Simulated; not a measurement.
# Ge2Th2O8, revPBE: a self-consistent calculation at fixed positions

Program: an electronic-structure code (development build), plane waves with its own PAW datasets. The cell is disordered. It was generated, and needn't be a real material.

## Input

Lengths are in Å, energies in eV and positions fractional. Keys for the starting density, mixing and convergence are left out.

```yaml
crystal:
  lattice:
    - [6.469459, -0.456523, 0.017746]
    - [-0.429493, 5.280522, 0.938363]
    - [-0.327284, 1.041306, 5.553362]
  atoms:
    - { symbol: Ge, position: [0.7434, 0.168503, 0.2834] }
    - { symbol: Ge, position: [0.301637, 0.979987, 0.414542] }
    - { symbol: Th, position: [0.99761, 0.056534, 0.785542] }
    - { symbol: Th, position: [0.447884, 0.518986, 0.887781] }
    - { symbol: O, position: [0.067867, 0.31155, 0.145235] }
    - { symbol: O, position: [0.627472, 0.947325, 0.032338] }
    - { symbol: O, position: [0.878633, 0.503105, 0.914985] }
    - { symbol: O, position: [0.96613, 0.875947, 0.331143] }
    - { symbol: O, position: [0.260968, 0.393591, 0.377255] }
    - { symbol: O, position: [0.57556, 0.068274, 0.644322] }
    - { symbol: O, position: [0.348452, 0.90453, 0.06854] }
    - { symbol: O, position: [0.774865, 0.661115, 0.201093] }
kpoints:
  mp_grid: { grid: [3, 4, 4], shift: [0.5, 0.0, 0.5] }
magnetization:
  spin_polarized: false
scf:
  occupations: { method: gaussian, width: 0.0372 }
  lower_state_search: "off"
hamiltonian:
  pseudopotentials: { kind: paw }
  xc: revpbe
basis:
  ecutwfc: 420
```

## Result

- Free energy: -39626.7811 eV per cell, -3302.2318 eV per atom (its zero depends on the PAW datasets)
- Energy extrapolated to zero smearing: -39626.7793 eV per cell
- Valence electrons: 100
- k-points at the start of the run: 24
- Spin: not polarised

Electrons near each atom are the smooth valence density's integral over a sphere (radii in Å: Ge 1.40, Th 1.40, O 0.95). The spheres may overlap, only waves up to 11 Å⁻¹ are summed, and the values aren't ionic charges.

| Atom | Electrons |
|---|---|
| Ge 1 | 12.80 |
| Ge 2 | 12.80 |
| Th 3 | 8.37 |
| Th 4 | 8.36 |
| O 5 | 5.43 |
| O 6 | 5.44 |
| O 7 | 5.46 |
| O 8 | 5.45 |
| O 9 | 5.43 |
| O 10 | 5.51 |
| O 11 | 5.48 |
| O 12 | 5.36 |

Long-wave Fourier components of the smooth valence density, as its integral over the cell times exp(-iG·r), in electrons:

| h k l | d, Å | Re | Im |
|---|---|---|---|
| 1 0 0 | 6.413 | -1.02 | 2.63 |
| 0 0 1 | 5.287 | 4.80 | -19.6 |
| 0 1 0 | 4.983 | 20.9 | -7.79 |
| 0 1 1 | 4.499 | -16.9 | -1.51 |
| 1 -1 0 | 4.216 | -7.41 | 2.04 |
| 1 0 -1 | 4.113 | -1.65 | 13.8 |
| 1 0 1 | 4.047 | 3.29 | 6.23 |
| 1 -1 -1 | 3.940 | 2.80 | 2.86 |
| 1 1 0 | 3.703 | -1.90 | -4.70 |
| 1 1 1 | 3.471 | -3.49 | -3.71 |
| 2 0 0 | 3.207 | -10.6 | 9.08 |
| 0 1 -1 | 3.121 | -8.58 | 11.3 |
| 1 -1 1 | 2.891 | 0.41 | 12.2 |
| 2 -1 0 | 2.876 | 5.72 | -7.45 |

This state isn't known to be the ground state.
